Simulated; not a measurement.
# CdMgC2O6, r2SCAN: a self-consistent calculation at fixed positions

Program: an electronic-structure code (development build), plane waves with its own PAW datasets. The cell matches entry 9000106 of the Crystallography Open Database, at 0.982 times its volume per atom.

## Input

Lengths are in Å, energies in eV and positions fractional. Keys for the starting density, mixing and convergence are left out.

```yaml
crystal:
  lattice:
    - [2.374416, 4.112605, 0.0]
    - [-2.374416, 4.112605, 0.0]
    - [0.0, -2.741737, 5.182926]
  atoms:
    - { symbol: Cd, position: [0.0, 0.0, 0.0] }
    - { symbol: Mg, position: [0.5, 0.5, 0.5] }
    - { symbol: C, position: [0.2435, 0.2435, 0.7305] }
    - { symbol: C, position: [0.7565, 0.7565, 0.2695] }
    - { symbol: O, position: [0.7618, 0.7662, 0.8367] }
    - { symbol: O, position: [0.3087, 0.7618, 0.8367] }
    - { symbol: O, position: [0.7662, 0.3087, 0.8367] }
    - { symbol: O, position: [0.2382, 0.2338, 0.1633] }
    - { symbol: O, position: [0.6913, 0.2382, 0.1633] }
    - { symbol: O, position: [0.2338, 0.6913, 0.1633] }
kpoints:
  mp_grid: { grid: [5, 5, 4], shift: [0.0, 0.0, 0.5] }
magnetization:
  spin_polarized: false
scf:
  occupations: { method: fermi_dirac }
  lower_state_search: "off"
hamiltonian:
  pseudopotentials: { kind: paw }
  xc: r2scan
basis:
  ecutwfc: 500
```

## Result

- Free energy: -14070.8100 eV per cell, -1407.0810 eV per atom (its zero depends on the PAW datasets)
- Energy extrapolated to zero smearing: -14070.7409 eV per cell
- Valence electrons: 74
- k-points at the start of the run: 50
- Spin: not polarised

Electrons near each atom are the smooth valence density's integral over a sphere (radii in Å: Cd 1.40, Mg 1.40, C 1.06, O 0.95). The spheres may overlap, only waves up to 11 Å⁻¹ are summed, and the values aren't ionic charges.

| Atom | Electrons |
|---|---|
| Cd 1 | 22.98 |
| Mg 2 | 9.21 |
| C 3 | 2.78 |
| C 4 | 2.78 |
| O 5 | 5.73 |
| O 6 | 5.73 |
| O 7 | 5.73 |
| O 8 | 5.73 |
| O 9 | 5.73 |
| O 10 | 5.73 |

Long-wave Fourier components of the smooth valence density, as its integral over the cell times exp(-iG·r), in electrons:

| h k l | d, Å | Re | Im |
|---|---|---|---|
| 0 0 1 | 5.183 | 24.7 | 0.00 |
| 1 1 -1 | 3.976 | 5.86 | 0.00 |
| 0 1 0 | 3.976 | 5.86 | 0.00 |
| 1 0 0 | 3.976 | 5.86 | 0.00 |
| 0 1 -1 | 3.635 | 25.4 | 0.00 |
| 1 0 -1 | 3.635 | 25.4 | 0.00 |
| 1 1 0 | 3.635 | 25.4 | 0.00 |
| 1 1 -2 | 2.825 | 14.5 | 0.00 |
| 0 1 1 | 2.825 | 14.5 | 0.00 |
| 1 0 1 | 2.825 | 14.5 | 0.00 |
| 0 0 2 | 2.591 | 4.06 | 0.00 |
| 0 1 -2 | 2.481 | 13.3 | 0.00 |
| 1 0 -2 | 2.481 | 13.3 | 0.00 |
| 1 1 1 | 2.481 | 13.3 | 0.00 |

This state isn't known to be the ground state.
